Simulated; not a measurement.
# Ni8Si2Yb2, a composed functional: a self-consistent calculation at fixed positions

Program: an electronic-structure code (development build), plane waves with its own PAW datasets. The cell is a known structure type with other elements put in, at an estimated volume. It was generated, and needn't be a real material.

## Input

Lengths are in Å, energies in eV and positions fractional. Keys for the starting density, mixing and convergence are left out.

```yaml
crystal:
  lattice:
    - [2.30456764, 3.99162527, 0.0]
    - [-2.30456764, 3.99162527, 0.0]
    - [0.0, 0.0, 7.11399452]
  atoms:
    - { symbol: Ni, position: [0.3333, 0.3334, 0.0] }
    - { symbol: Ni, position: [0.6666, 0.6667, 0.0] }
    - { symbol: Si, position: [0.3333, 0.3334, 0.5] }
    - { symbol: Si, position: [0.6666, 0.6667, 0.5] }
    - { symbol: Yb, position: [0.0, 0.0, 0.0] }
    - { symbol: Ni, position: [0.5, 0.5, 0.29] }
    - { symbol: Ni, position: [0.5, 0.0, 0.29] }
    - { symbol: Ni, position: [0.0, 0.5, 0.29] }
    - { symbol: Ni, position: [0.0, 0.5, 0.71] }
    - { symbol: Ni, position: [0.5, 0.0, 0.71] }
    - { symbol: Ni, position: [0.5, 0.5, 0.71] }
    - { symbol: Yb, position: [0.0, 0.0, 0.5] }
kpoints:
  mp_grid: { grid: [5, 5, 3], shift: [0.0, 0.0, 0.0] }
magnetization:
  spin_polarized: false
scf:
  occupations: { method: cold, width: 0.2446 }
  lower_state_search: "off"
hamiltonian:
  pseudopotentials: { kind: paw }
  xc: { exchange: b88, correlation: pbe }
basis:
  ecutwfc: 420
```

## Result

- Free energy: -75714.9988 eV per cell, -6309.5832 eV per atom (its zero depends on the PAW datasets)
- Energy extrapolated to zero smearing: -75715.2033 eV per cell
- Valence electrons: 200
- k-points at the start of the run: 18
- Spin: not polarised

Electrons near each atom are the smooth valence density's integral over a sphere (radii in Å: Ni 1.38, Si 1.40, Yb 1.40). The spheres may overlap, only waves up to 11 Å⁻¹ are summed, and the values aren't ionic charges.

| Atom | Electrons |
|---|---|
| Ni 1 | 18.02 |
| Ni 2 | 18.02 |
| Si 3 | 6.49 |
| Si 4 | 6.49 |
| Yb 5 | 22.40 |
| Ni 6 | 18.86 |
| Ni 7 | 18.86 |
| Ni 8 | 18.86 |
| Ni 9 | 18.86 |
| Ni 10 | 18.86 |
| Ni 11 | 18.86 |
| Yb 12 | 22.80 |

Long-wave Fourier components of the smooth valence density, as its integral over the cell times exp(-iG·r), in electrons:

| h k l | d, Å | Re | Im |
|---|---|---|---|
| 0 0 1 | 7.114 | 2.14 | 0.00 |
| 0 1 0 | 3.992 | -9.81 | 0.01 |
| 1 0 0 | 3.992 | -9.81 | -0.01 |
| 1 1 0 | 3.992 | -9.80 | 0.00 |
| 0 0 2 | 3.557 | -8.15 | 0.00 |
| 0 1 1 | 3.481 | -5.71 | 0.00 |
| 0 1 -1 | 3.481 | -5.71 | 0.00 |
| 1 0 1 | 3.481 | -5.71 | 0.00 |
| 1 0 -1 | 3.481 | -5.71 | 0.00 |
| 1 1 1 | 3.481 | -5.71 | 0.00 |
| 1 1 -1 | 3.481 | -5.71 | 0.00 |
| 0 1 2 | 2.656 | 39.2 | 0.00 |
| 0 1 -2 | 2.656 | 39.2 | 0.00 |
| 1 0 2 | 2.656 | 39.2 | 0.00 |

This state isn't known to be the ground state.
